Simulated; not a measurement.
# Hg2W2O8, PBE: a self-consistent calculation at fixed positions

Program: an electronic-structure code (development build), plane waves with its own PAW datasets. The cell is a known structure type with other elements put in, then strained and with its atoms displaced. It was generated, and needn't be a real material.

## Input

Lengths are in Å, energies in eV and positions fractional. Keys for the starting density, mixing and convergence are left out.

```yaml
crystal:
  lattice:
    - [4.842162, -0.050875, 0.131457]
    - [-0.059231, 6.019653, -0.168902]
    - [0.004697, -0.144833, 5.209893]
  atoms:
    - { symbol: Hg, position: [0.518728, 0.689133, 0.277871] }
    - { symbol: Hg, position: [0.486462, 0.290782, 0.739771] }
    - { symbol: W, position: [0.998305, 0.182162, 0.260403] }
    - { symbol: W, position: [0.003475, 0.86108, 0.756206] }
    - { symbol: O, position: [0.208975, 0.095281, 0.977792] }
    - { symbol: O, position: [0.781235, 0.093681, 0.59994] }
    - { symbol: O, position: [0.793196, 0.908408, 0.04643] }
    - { symbol: O, position: [0.201326, 0.902425, 0.479685] }
    - { symbol: O, position: [0.256341, 0.360388, 0.37084] }
    - { symbol: O, position: [0.750246, 0.381455, 0.143341] }
    - { symbol: O, position: [0.75083, 0.64519, 0.643819] }
    - { symbol: O, position: [0.210459, 0.630286, 0.877017] }
kpoints:
  mp_grid: { grid: [4, 3, 4], shift: [0.0, 0.0, 0.0] }
magnetization:
  spin_polarized: false
scf:
  occupations: { method: fermi_dirac }
  lower_state_search: "off"
hamiltonian:
  pseudopotentials: { kind: paw }
  xc: pbe
basis:
  ecutwfc: 420
```

## Result

- Free energy: -52931.5211 eV per cell, -4410.9601 eV per atom (its zero depends on the PAW datasets)
- Energy extrapolated to zero smearing: -52931.5210 eV per cell
- Valence electrons: 116
- k-points at the start of the run: 26
- Spin: not polarised

Electrons near each atom are the smooth valence density's integral over a sphere (radii in Å: Hg 1.40, W 1.40, O 0.95). The spheres may overlap, only waves up to 11 Å⁻¹ are summed, and the values aren't ionic charges.

| Atom | Electrons |
|---|---|
| Hg 1 | 18.50 |
| Hg 2 | 18.65 |
| W 3 | 13.54 |
| W 4 | 14.14 |
| O 5 | 5.87 |
| O 6 | 5.80 |
| O 7 | 5.84 |
| O 8 | 5.88 |
| O 9 | 5.81 |
| O 10 | 5.67 |
| O 11 | 5.70 |
| O 12 | 5.63 |

Long-wave Fourier components of the smooth valence density, as its integral over the cell times exp(-iG·r), in electrons:

| h k l | d, Å | Re | Im |
|---|---|---|---|
| 0 1 0 | 6.012 | 4.63 | -1.74 |
| 0 0 1 | 5.202 | -3.22 | 1.91 |
| 1 0 0 | 4.841 | -5.11 | 0.78 |
| 0 1 -1 | 4.046 | -3.38 | -6.31 |
| 0 1 1 | 3.830 | 5.83 | 4.63 |
| 1 -1 0 | 3.807 | 25.2 | -1.17 |
| 1 1 0 | 3.735 | 18.3 | 0.39 |
| 1 0 1 | 3.593 | 5.84 | 1.28 |
| 1 0 -1 | 3.497 | 2.92 | -0.62 |
| 1 -1 1 | 3.158 | 33.0 | -3.28 |
| 1 1 -1 | 3.053 | 36.3 | 1.19 |
| 1 1 1 | 3.015 | -38.8 | 3.49 |
| 0 2 0 | 3.006 | -21.1 | -0.86 |
| 1 -1 -1 | 2.993 | -34.3 | 0.04 |

This state isn't known to be the ground state.
